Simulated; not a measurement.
# YNaSe2, r2SCAN: a self-consistent calculation at fixed positions

Program: an electronic-structure code (development build), plane waves with its own PAW datasets. The cell is a known structure type with other elements put in, at an estimated volume. It was generated, and needn't be a real material.

## Input

Lengths are in Å, energies in eV and positions fractional. Keys for the starting density, mixing and convergence are left out.

```yaml
crystal:
  lattice:
    - [4.090795, 0.0, 0.0]
    - [-2.045398, 3.542736, 0.0]
    - [-2.045398, 1.180912, 6.840368]
  atoms:
    - { symbol: "Y", position: [0.5, 0.5, 0.5] }
    - { symbol: Na, position: [0.0, 0.0, 0.0] }
    - { symbol: Se, position: [0.2426, 0.7574, 0.7278] }
    - { symbol: Se, position: [0.7574, 0.2426, 0.2722] }
kpoints:
  mp_grid: { grid: [5, 5, 3], shift: [0.5, 0.5, 0.0] }
magnetization:
  spin_polarized: false
scf:
  occupations: { method: fermi_dirac }
  lower_state_search: "off"
hamiltonian:
  pseudopotentials: { kind: paw }
  xc: r2scan
basis:
  ecutwfc: 500
```

## Result

- Free energy: -16312.5650 eV per cell, -4078.1413 eV per atom (its zero depends on the PAW datasets)
- Energy extrapolated to zero smearing: -16312.5650 eV per cell
- Valence electrons: 52
- k-points at the start of the run: 24
- Spin: not polarised

Electrons near each atom are the smooth valence density's integral over a sphere (radii in Å: Y 1.40, Na 1.40, Se 1.40). The spheres may overlap, only waves up to 11 Å⁻¹ are summed, and the values aren't ionic charges.

| Atom | Electrons |
|---|---|
| Y 1 | 8.78 |
| Na 2 | 8.24 |
| Se 3 | 15.20 |
| Se 4 | 15.20 |

Long-wave Fourier components of the smooth valence density, as its integral over the cell times exp(-iG·r), in electrons:

| h k l | d, Å | Re | Im |
|---|---|---|---|
| 0 0 1 | 6.840 | -4.98 | 0.00 |
| 1 0 0 | 3.491 | 2.10 | 0.00 |
| 1 -1 -1 | 3.491 | 2.10 | 0.00 |
| 0 1 0 | 3.491 | 2.10 | 0.00 |
| 0 0 2 | 3.420 | -9.87 | 0.00 |
| 1 -1 0 | 3.349 | -10.6 | 0.00 |
| 0 1 1 | 3.349 | -10.6 | 0.00 |
| 1 0 -1 | 3.349 | -10.6 | 0.00 |
| 1 0 1 | 2.915 | 32.7 | 0.00 |
| 1 -1 -2 | 2.915 | 32.7 | 0.00 |
| 0 1 -1 | 2.915 | 32.7 | 0.00 |
| 1 -1 1 | 2.682 | 6.48 | 0.00 |
| 0 1 2 | 2.682 | 6.49 | 0.00 |
| 1 0 -2 | 2.682 | 6.49 | 0.00 |

This state isn't known to be the ground state.
